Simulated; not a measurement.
# NbCrF6, PBE +U: a self-consistent calculation at fixed positions

Program: an electronic-structure code (development build), plane waves with its own PAW datasets. The cell is strained, with displaced atoms. It was generated, and needn't be a real material.

## Input

Lengths are in Å, energies in eV and positions fractional. Keys for the starting density, mixing and convergence are left out.

```yaml
crystal:
  lattice:
    - [0.017347, 5.581418, -0.010023]
    - [5.573843, 0.017347, 0.022704]
    - [2.778275, 2.807028, -4.274015]
  atoms:
    - { symbol: Nb, position: [0.012254, 0.001748, 0.998524], spin: 1.0 }
    - { symbol: Cr, position: [0.490507, 0.48594, 0.012568], spin: -3.0 }
    - { symbol: F, position: [0.249974, 0.233267, 0.003063], spin: 0.0 }
    - { symbol: F, position: [0.251799, 0.76227, 0.989881], spin: 0.0 }
    - { symbol: F, position: [0.762028, 0.756672, 0.999516], spin: 0.0 }
    - { symbol: F, position: [0.752589, 0.243228, 0.99942], spin: 0.0 }
    - { symbol: F, position: [0.206418, 0.198617, 0.575401], spin: 0.0 }
    - { symbol: F, position: [0.787803, 0.787393, 0.431753], spin: 0.0 }
kpoints:
  mp_grid: { grid: [4, 4, 4], shift: [0.5, 0.5, 0.0] }
magnetization:
  spin_polarized: true
scf:
  occupations: { method: fermi_dirac, width: 0.1467 }
hamiltonian:
  pseudopotentials: { kind: paw }
  xc: pbe
  hubbard:
    projectors: all-electron-ortho-atomic
    sites:
      - { species: Cr, l: d, u: 1.82, j: 0.71 }
      - { species: Nb, l: d, u: 2.09, j: 0.78 }
basis:
  ecutwfc: 420
```

## Result

- Free energy: -12783.0161 eV per cell, -1597.8770 eV per atom (its zero depends on the PAW datasets)
- Energy extrapolated to zero smearing: -12782.9667 eV per cell
- Valence electrons: 69
- k-points at the start of the run: 32
- Spin: collinear
- Total spin moment of the cell: about -3.2 μB

Electrons near each atom are the smooth valence density's integral over a sphere (radii in Å: Nb 1.40, Cr 1.40, F 0.96). The spheres may overlap, only waves up to 11 Å⁻¹ are summed, and the values aren't ionic charges. The spin moments are the program's own, from other spheres that don't overlap.

| Atom | Electrons | Spin moment, μB |
|---|---|---|
| Nb 1 | 12.70 | 0.33 |
| Cr 2 | 13.20 | -3.12 |
| F 3 | 6.82 | 0.02 |
| F 4 | 6.81 | 0.02 |
| F 5 | 6.77 | 0.01 |
| F 6 | 6.78 | 0.01 |
| F 7 | 6.80 | -0.02 |
| F 8 | 6.77 | -0.02 |

Long-wave Fourier components of the smooth valence density, as its integral over the cell times exp(-iG·r), in electrons:

| h k l | d, Å | Re | Im |
|---|---|---|---|
| 0 1 0 | 4.688 | 3.17 | -0.90 |
| 1 0 1 | 4.683 | 1.12 | -0.39 |
| 1 0 0 | 4.668 | 1.63 | -1.27 |
| 0 1 1 | 4.654 | 1.26 | -0.05 |
| 0 0 1 | 4.280 | 33.6 | -0.21 |
| 1 1 1 | 3.956 | 31.3 | 0.78 |
| 1 -1 0 | 3.932 | 31.2 | -2.07 |
| 1 1 0 | 2.910 | 6.26 | -0.05 |
| 1 -1 1 | 2.908 | 5.98 | -2.13 |
| 1 1 2 | 2.901 | 5.58 | -0.08 |
| 1 -1 -1 | 2.884 | 5.72 | -0.32 |
| 2 0 1 | 2.791 | 4.54 | 0.43 |
| 0 2 1 | 2.787 | 4.59 | 0.93 |
| 0 1 -1 | 2.548 | -7.55 | -1.97 |

This state isn't known to be the ground state.
